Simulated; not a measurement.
# Ho2CuBrO2, PBE +U: a self-consistent calculation at fixed positions

Program: an electronic-structure code (development build), plane waves with its own PAW datasets. The cell is a known structure type with other elements put in, then strained and with its atoms displaced. It was generated, and needn't be a real material.

## Input

Lengths are in Å, energies in eV and positions fractional. Keys for the starting density, mixing and convergence are left out.

```yaml
crystal:
  lattice:
    - [4.114892, -0.066576, 0.151214]
    - [-2.115103, 3.614902, 0.052088]
    - [-1.730307, 1.564894, 9.361836]
  atoms:
    - { symbol: Ho, position: [0.71672, 0.251001, 0.248654], spin: 4.0 }
    - { symbol: Ho, position: [0.255216, 0.804648, 0.752944], spin: -4.0 }
    - { symbol: Cu, position: [0.529845, 0.448401, 0.51667], spin: 1.0 }
    - { symbol: Br, position: [0.034516, 0.036724, 0.998239], spin: 0.0 }
    - { symbol: O, position: [0.422531, 0.573796, 0.30932], spin: 0.0 }
    - { symbol: O, position: [0.539056, 0.433047, 0.687598], spin: 0.0 }
kpoints:
  mp_grid: { grid: [5, 5, 2], shift: [0.0, 0.0, 0.5] }
magnetization:
  spin_polarized: true
scf:
  occupations: { method: fermi_dirac, width: 0.0272 }
hamiltonian:
  pseudopotentials: { kind: paw }
  xc: pbe
  hubbard:
    projectors: all-electron-ortho-atomic
    sites:
      - { species: Cu, l: d, u_eff: 2.05 }
      - { species: Ho, l: f, u_eff: 4.98 }
basis:
  ecutwfc: 420
```

## Result

- Free energy: -33186.4258 eV per cell, -5531.0710 eV per atom (its zero depends on the PAW datasets)
- Energy extrapolated to zero smearing: -33186.4258 eV per cell
- Valence electrons: 80
- k-points at the start of the run: 25
- Spin: collinear
- Total spin moment of the cell: about 0.0 μB

Electrons near each atom are the smooth valence density's integral over a sphere (radii in Å: Ho 1.40, Cu 1.40, Br 1.40, O 0.95). The spheres may overlap, only waves up to 11 Å⁻¹ are summed, and the values aren't ionic charges. The spin moments are the program's own, from other spheres that don't overlap.

| Atom | Electrons | Spin moment, μB |
|---|---|---|
| Ho 1 | 18.95 | 3.02 |
| Ho 2 | 18.98 | -2.99 |
| Cu 3 | 19.47 | 0.00 |
| Br 4 | 6.10 | 0.00 |
| O 5 | 5.60 | -0.01 |
| O 6 | 5.80 | 0.01 |

Long-wave Fourier components of the smooth valence density, as its integral over the cell times exp(-iG·r), in electrons:

| h k l | d, Å | Re | Im |
|---|---|---|---|
| 0 0 1 | 9.357 | -15.7 | 1.92 |
| 0 0 2 | 4.678 | -20.6 | -3.17 |
| 1 -1 -1 | 3.574 | -21.5 | 4.51 |
| 1 -1 0 | 3.527 | -5.04 | -14.4 |
| 0 1 1 | 3.525 | -3.05 | 7.81 |
| 1 0 0 | 3.521 | -24.4 | 0.61 |
| 0 1 0 | 3.512 | -15.1 | -6.49 |
| 1 0 -1 | 3.323 | -3.97 | -4.01 |
| 1 0 1 | 3.269 | 46.4 | -2.60 |
| 1 -1 -2 | 3.177 | 44.7 | 3.17 |
| 0 1 2 | 3.120 | -13.6 | -1.36 |
| 0 0 3 | 3.119 | -3.66 | 4.99 |
| 0 1 -1 | 3.094 | 42.9 | 0.76 |
| 1 -1 1 | 3.082 | -4.16 | 9.38 |

This state isn't known to be the ground state. An open f shell has many self-consistent states, and a run often ends in a higher one.
